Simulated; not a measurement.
# PdEu, a composed functional: a self-consistent calculation at fixed positions

Program: an electronic-structure code (development build), plane waves with its own PAW datasets. The cell is a slab in vacuum. It was generated, and needn't be a real material.

## Input

Lengths are in Å, energies in eV and positions fractional. Keys for the starting density, mixing and convergence are left out.

```yaml
crystal:
  lattice:
    - [3.641759, 0.0, 0.0]
    - [-0.000124, 3.596738, 0.0]
    - [0.0, 0.0, 15.610004]
  atoms:
    - { symbol: Pd, position: [0.539869, 0.528413, 0.066206] }
    - { symbol: Eu, position: [0.043007, 0.008601, 0.165506] }
kpoints:
  mp_grid: { grid: [5, 5, 1], shift: [0.5, 0.5, 0.0] }
magnetization:
  spin_polarized: false
scf:
  occupations: { method: fermi_dirac, width: 0.1 }
  lower_state_search: "off"
hamiltonian:
  pseudopotentials: { kind: paw }
  xc: { exchange: { rpbe: 0.15, pbe: 0.85 }, correlation: lyp }
basis:
  ecutwfc: 420
```

## Result

- Free energy: -15725.2004 eV per cell, -7862.6002 eV per atom (its zero depends on the PAW datasets)
- Energy extrapolated to zero smearing: -15724.9555 eV per cell
- Valence electrons: 35
- k-points at the start of the run: 13
- Spin: not polarised

Electrons near each atom are the smooth valence density's integral over a sphere (radii in Å: Pd 1.40, Eu 1.40). The spheres may overlap, only waves up to 11 Å⁻¹ are summed, and the values aren't ionic charges.

| Atom | Electrons |
|---|---|
| Pd 1 | 17.15 |
| Eu 2 | 14.77 |

Long-wave Fourier components of the smooth valence density, as its integral over the cell times exp(-iG·r), in electrons:

| h k l | d, Å | Re | Im |
|---|---|---|---|
| 0 0 1 | 15.610 | 24.6 | -21.4 |
| 0 0 2 | 7.805 | 3.95 | -25.8 |
| 0 0 3 | 5.203 | -8.80 | -15.1 |
| 0 0 4 | 3.902 | -7.75 | -3.68 |
| 1 0 0 | 3.642 | -2.19 | 0.33 |
| 0 1 0 | 3.597 | -2.01 | 1.76 |
| 1 0 1 | 3.546 | -7.43 | -2.40 |
| 1 0 -1 | 3.546 | -5.06 | 5.37 |
| 0 1 1 | 3.505 | -5.76 | -2.27 |
| 0 1 -1 | 3.505 | -6.63 | 5.91 |
| 1 0 2 | 3.300 | -13.1 | 3.69 |
| 1 0 -2 | 3.300 | -12.8 | 3.15 |
| 0 1 2 | 3.267 | -12.0 | 1.86 |
| 0 1 -2 | 3.267 | -14.3 | 1.65 |

A later search on this cell and these settings reached a state 1.9 meV per atom lower, so the state above isn't the ground state.
